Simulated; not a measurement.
# Te4Au2Cl2, a composed functional: a self-consistent calculation at fixed positions

Program: an electronic-structure code (development build), plane waves with its own PAW datasets. The cell is strained, with displaced atoms. It was generated, and needn't be a real material.

## Input

Lengths are in Å, energies in eV and positions fractional. Keys for the starting density, mixing and convergence are left out.

```yaml
crystal:
  lattice:
    - [3.990836, 0.0076, 0.140386]
    - [1.984201, -5.877028, -0.127935]
    - [-0.30637, -0.292944, -8.701739]
  atoms:
    - { symbol: Te, position: [0.558786, 0.77159, 0.946488] }
    - { symbol: Te, position: [0.460299, 0.194883, 0.447784] }
    - { symbol: Te, position: [0.313014, 0.233294, 0.036557] }
    - { symbol: Te, position: [0.622814, 0.800176, 0.520061] }
    - { symbol: Au, position: [0.121787, 0.817484, 0.772354] }
    - { symbol: Au, position: [0.874097, 0.13873, 0.284032] }
    - { symbol: Cl, position: [0.770588, 0.283258, 0.724487] }
    - { symbol: Cl, position: [0.137307, 0.666161, 0.20851] }
kpoints:
  mp_grid: { grid: [5, 3, 2], shift: [0.0, 0.0, 0.0] }
magnetization:
  spin_polarized: false
scf:
  occupations: { method: cold, width: 0.0342 }
  lower_state_search: "off"
hamiltonian:
  pseudopotentials: { kind: paw }
  xc: { exchange: { b88: 0.63, pbe: 0.37 }, correlation: pbe }
basis:
  ecutwfc: 420
```

## Result

- Free energy: -56484.5112 eV per cell, -7060.5639 eV per atom (its zero depends on the PAW datasets)
- Energy extrapolated to zero smearing: -56484.5109 eV per cell
- Valence electrons: 116
- k-points at the start of the run: 16
- Spin: not polarised

Electrons near each atom are the smooth valence density's integral over a sphere (radii in Å: Te 1.40, Au 1.40, Cl 1.28). The spheres may overlap, only waves up to 11 Å⁻¹ are summed, and the values aren't ionic charges.

| Atom | Electrons |
|---|---|
| Te 1 | 14.41 |
| Te 2 | 14.61 |
| Te 3 | 13.95 |
| Te 4 | 14.25 |
| Au 5 | 18.17 |
| Au 6 | 18.14 |
| Cl 7 | 6.18 |
| Cl 8 | 6.17 |

Long-wave Fourier components of the smooth valence density, as its integral over the cell times exp(-iG·r), in electrons:

| h k l | d, Å | Re | Im |
|---|---|---|---|
| 0 0 1 | 8.671 | -0.94 | -1.02 |
| 0 1 0 | 5.871 | 25.2 | 1.86 |
| 0 1 1 | 5.020 | -35.4 | 2.91 |
| 0 1 -1 | 4.717 | 21.2 | 7.85 |
| 0 0 2 | 4.335 | 4.13 | 12.6 |
| 1 0 0 | 3.773 | -10.0 | 0.08 |
| 1 1 0 | 3.772 | 0.45 | 4.29 |
| 0 1 2 | 3.605 | -3.27 | 7.35 |
| 1 0 -1 | 3.576 | -1.86 | -13.9 |
| 1 1 -1 | 3.517 | -7.62 | -10.2 |
| 1 1 1 | 3.404 | 5.27 | -3.66 |
| 0 1 -2 | 3.381 | -0.76 | -8.87 |
| 1 0 1 | 3.353 | 9.58 | -16.6 |
| 1 0 -2 | 2.979 | -37.0 | 1.79 |

This state isn't known to be the ground state.
